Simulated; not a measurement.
# Sr2F4, PBE: a self-consistent calculation at fixed positions

Program: an electronic-structure code (development build), plane waves with its own PAW datasets. The cell is strained, with displaced atoms. It was generated, and needn't be a real material.

## Input

Lengths are in Å, energies in eV and positions fractional. Keys for the starting density, mixing and convergence are left out.

```yaml
crystal:
  lattice:
    - [-3.035996, 5.648367, 2.810775]
    - [2.93165, -0.145876, 2.998182]
    - [2.91299, 2.826289, -0.127217]
  atoms:
    - { symbol: Sr, position: [0.007675, 0.982842, 0.002958] }
    - { symbol: Sr, position: [0.485177, 0.534449, 0.01255] }
    - { symbol: F, position: [0.088187, 0.367555, 0.249161] }
    - { symbol: F, position: [0.621844, 0.8716, 0.233406] }
    - { symbol: F, position: [0.384398, 0.061125, 0.796886] }
    - { symbol: F, position: [0.888406, 0.659355, 0.744527] }
kpoints:
  mp_grid: { grid: [3, 5, 5], shift: [0.0, 0.0, 0.0] }
magnetization:
  spin_polarized: false
scf:
  occupations: { method: fermi_dirac }
  lower_state_search: "off"
hamiltonian:
  pseudopotentials: { kind: paw }
  xc: pbe
basis:
  ecutwfc: 420
```

## Result

- Free energy: -10333.5978 eV per cell, -1722.2663 eV per atom (its zero depends on the PAW datasets)
- Energy extrapolated to zero smearing: -10333.5978 eV per cell
- Valence electrons: 48
- k-points at the start of the run: 38
- Spin: not polarised

Electrons near each atom are the smooth valence density's integral over a sphere (radii in Å: Sr 1.40, F 0.96). The spheres may overlap, only waves up to 11 Å⁻¹ are summed, and the values aren't ionic charges.

| Atom | Electrons |
|---|---|
| Sr 1 | 8.10 |
| Sr 2 | 8.11 |
| F 3 | 6.73 |
| F 4 | 6.72 |
| F 5 | 6.74 |
| F 6 | 6.72 |

Long-wave Fourier components of the smooth valence density, as the integral over the cell of the density times exp(-iG·r), in electrons:

| h k l | d, Å | Re | Im |
|---|---|---|---|
| 1 0 0 | 6.694 | 1.07 | -0.08 |
| 0 1 0 | 3.679 | 2.60 | 4.60 |
| 1 0 1 | 3.519 | -0.99 | -1.84 |
| 1 -1 0 | 3.494 | 7.75 | 1.37 |
| 0 1 1 | 3.491 | -0.69 | 3.67 |
| 0 0 1 | 3.462 | 13.1 | -0.77 |
| 2 0 0 | 3.347 | 15.0 | 0.96 |
| 1 1 1 | 3.268 | 6.51 | -0.88 |
| 1 1 0 | 3.008 | -12.2 | -2.29 |
| 1 -1 -1 | 2.948 | -13.1 | 1.08 |
| 2 0 1 | 2.855 | -11.8 | -0.36 |
| 1 0 -1 | 2.765 | -2.41 | -1.25 |
| 2 -1 0 | 2.726 | 1.01 | 0.17 |
| 2 1 1 | 2.583 | -2.96 | 0.09 |

This state isn't known to be the ground state.
